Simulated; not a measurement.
# Bi2Co2O6, r2SCAN +U: a self-consistent calculation at fixed positions

Program: an electronic-structure code (development build), plane waves with its own PAW datasets. The cell is a known structure type with other elements put in, at an estimated volume. It was generated, and needn't be a real material.

## Input

Lengths are in Å, energies in eV and positions fractional. Keys for the starting density, mixing and convergence are left out.

```yaml
crystal:
  lattice:
    - [3.94640624, 0.0, 4.02528623]
    - [0.0, 3.94640624, 0.0]
    - [3.94640624, 0.0, -4.02528623]
  atoms:
    - { symbol: Bi, position: [0.0, 0.0, 0.0] }
    - { symbol: Bi, position: [0.5, 0.0, 0.5] }
    - { symbol: Co, position: [0.0115, 0.5, 0.4885], spin: 3.0 }
    - { symbol: Co, position: [0.5115, 0.5, 0.9885], spin: 3.0 }
    - { symbol: O, position: [0.283, 0.5, 0.217] }
    - { symbol: O, position: [0.783, 0.5, 0.717] }
    - { symbol: O, position: [0.0335, 0.0, 0.4665] }
    - { symbol: O, position: [0.5335, 0.0, 0.9665] }
    - { symbol: O, position: [0.2835, 0.5, 0.7165] }
    - { symbol: O, position: [0.7835, 0.5, 0.2165] }
kpoints:
  mp_grid: { grid: [3, 5, 3], shift: [0.0, 0.5, 0.0] }
magnetization:
  spin_polarized: true
scf:
  occupations: { method: cold, width: 0.0278 }
hamiltonian:
  pseudopotentials: { kind: paw }
  xc: r2scan
  hubbard: { projectors: atomic, sites: [{ species: Co, l: d, u_eff: 5.52 }] }
basis:
  ecutwfc: 500
```

## Result

- Free energy: -38486.8414 eV per cell, -3848.6841 eV per atom (its zero depends on the PAW datasets)
- Energy extrapolated to zero smearing: -38486.8413 eV per cell
- Valence electrons: 100
- k-points at the start of the run: 23 (the crystal's symmetry wasn't imposed)
- Spin: collinear
- Total spin moment of the cell: about 4.0 μB

Electrons near each atom are the smooth valence density's integral over a sphere (radii in Å: Bi 1.40, Co 1.39, O 0.95). The spheres may overlap, only waves up to 11 Å⁻¹ are summed, and the values aren't ionic charges. The spin moments are the program's own, from other spheres that don't overlap.

| Atom | Electrons | Spin moment, μB |
|---|---|---|
| Bi 1 | 12.30 | 0.01 |
| Bi 2 | 12.30 | 0.01 |
| Co 3 | 17.12 | 2.16 |
| Co 4 | 17.12 | 2.16 |
| O 5 | 5.64 | -0.13 |
| O 6 | 5.64 | -0.13 |
| O 7 | 5.63 | -0.16 |
| O 8 | 5.63 | -0.16 |
| O 9 | 5.64 | -0.13 |
| O 10 | 5.64 | -0.13 |

Long-wave Fourier components of the smooth valence density, as its integral over the cell times exp(-iG·r), in electrons:

| h k l | d, Å | Re | Im |
|---|---|---|---|
| 1 0 -1 | 4.025 | -17.1 | 8.28 |
| 0 1 0 | 3.946 | -18.4 | 0.00 |
| 1 0 1 | 3.946 | -18.4 | 0.00 |
| 0 1 1 | 3.233 | -0.04 | 0.00 |
| 0 1 -1 | 3.233 | 0.04 | 0.00 |
| 0 0 2 | 2.818 | 30.4 | -0.03 |
| 1 1 -1 | 2.818 | 30.4 | 0.04 |
| 1 -1 -1 | 2.818 | 30.4 | 0.04 |
| 2 0 0 | 2.818 | 30.3 | 0.06 |
| 1 1 1 | 2.791 | 29.6 | 0.00 |
| 1 -1 1 | 2.791 | 29.6 | 0.00 |
| 0 1 2 | 2.293 | 9.79 | 5.75 |
| 0 1 -2 | 2.293 | 9.79 | -5.75 |
| 2 1 0 | 2.293 | 9.82 | -5.76 |

This state isn't known to be the ground state.
